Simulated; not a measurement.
# SnOBi3, r2SCAN: a self-consistent calculation at fixed positions

Program: an electronic-structure code (development build), plane waves with its own PAW datasets. The cell is a known structure type with other elements put in, at an estimated volume. It was generated, and needn't be a real material.

## Input

Lengths are in Å, energies in eV and positions fractional. Keys for the starting density, mixing and convergence are left out.

```yaml
crystal:
  lattice:
    - [5.195998, 0.0, 0.0]
    - [0.0, 5.195998, 0.0]
    - [0.0, 0.0, 5.195998]
  atoms:
    - { symbol: Sn, position: [0.0, 0.0, 0.0] }
    - { symbol: O, position: [0.5, 0.5, 0.5] }
    - { symbol: Bi, position: [0.0, 0.5, 0.5] }
    - { symbol: Bi, position: [0.5, 0.0, 0.5] }
    - { symbol: Bi, position: [0.5, 0.5, 0.0] }
kpoints:
  mp_grid: { grid: [4, 4, 4], shift: [0.5, 0.5, 0.5] }
magnetization:
  spin_polarized: false
scf:
  occupations: { method: fermi_dirac }
  lower_state_search: "off"
hamiltonian:
  pseudopotentials: { kind: paw }
  xc: r2scan
basis:
  ecutwfc: 500
```

## Result

- Free energy: -43837.5528 eV per cell, -8767.5106 eV per atom (its zero depends on the PAW datasets)
- Energy extrapolated to zero smearing: -43837.4767 eV per cell
- Valence electrons: 65
- k-points at the start of the run: 4
- Spin: not polarised

Electrons near each atom are the smooth valence density's integral over a sphere (radii in Å: Sn 1.40, O 0.95, Bi 1.40). The spheres may overlap, only waves up to 11 Å⁻¹ are summed, and the values aren't ionic charges.

| Atom | Electrons |
|---|---|
| Sn 1 | 11.98 |
| O 2 | 5.55 |
| Bi 3 | 12.63 |
| Bi 4 | 12.63 |
| Bi 5 | 12.63 |

Long-wave Fourier components of the smooth valence density, as its integral over the cell times exp(-iG·r), in electrons:

| h k l | d, Å | Re | Im |
|---|---|---|---|
| 0 0 1 | 5.196 | -5.82 | 0.00 |
| 0 1 0 | 5.196 | -5.82 | 0.00 |
| 1 0 0 | 5.196 | -5.82 | 0.00 |
| 0 1 1 | 3.674 | 4.84 | 0.00 |
| 0 1 -1 | 3.674 | 4.84 | 0.00 |
| 1 0 1 | 3.674 | 4.84 | 0.00 |
| 1 0 -1 | 3.674 | 4.84 | 0.00 |
| 1 1 0 | 3.674 | 4.84 | 0.00 |
| 1 -1 0 | 3.674 | 4.84 | 0.00 |
| 1 1 1 | 3.000 | 27.1 | 0.00 |
| 1 1 -1 | 3.000 | 27.1 | 0.00 |
| 1 -1 1 | 3.000 | 27.1 | 0.00 |
| 1 -1 -1 | 3.000 | 27.1 | 0.00 |
| 0 0 2 | 2.598 | 31.0 | 0.00 |

This state isn't known to be the ground state.
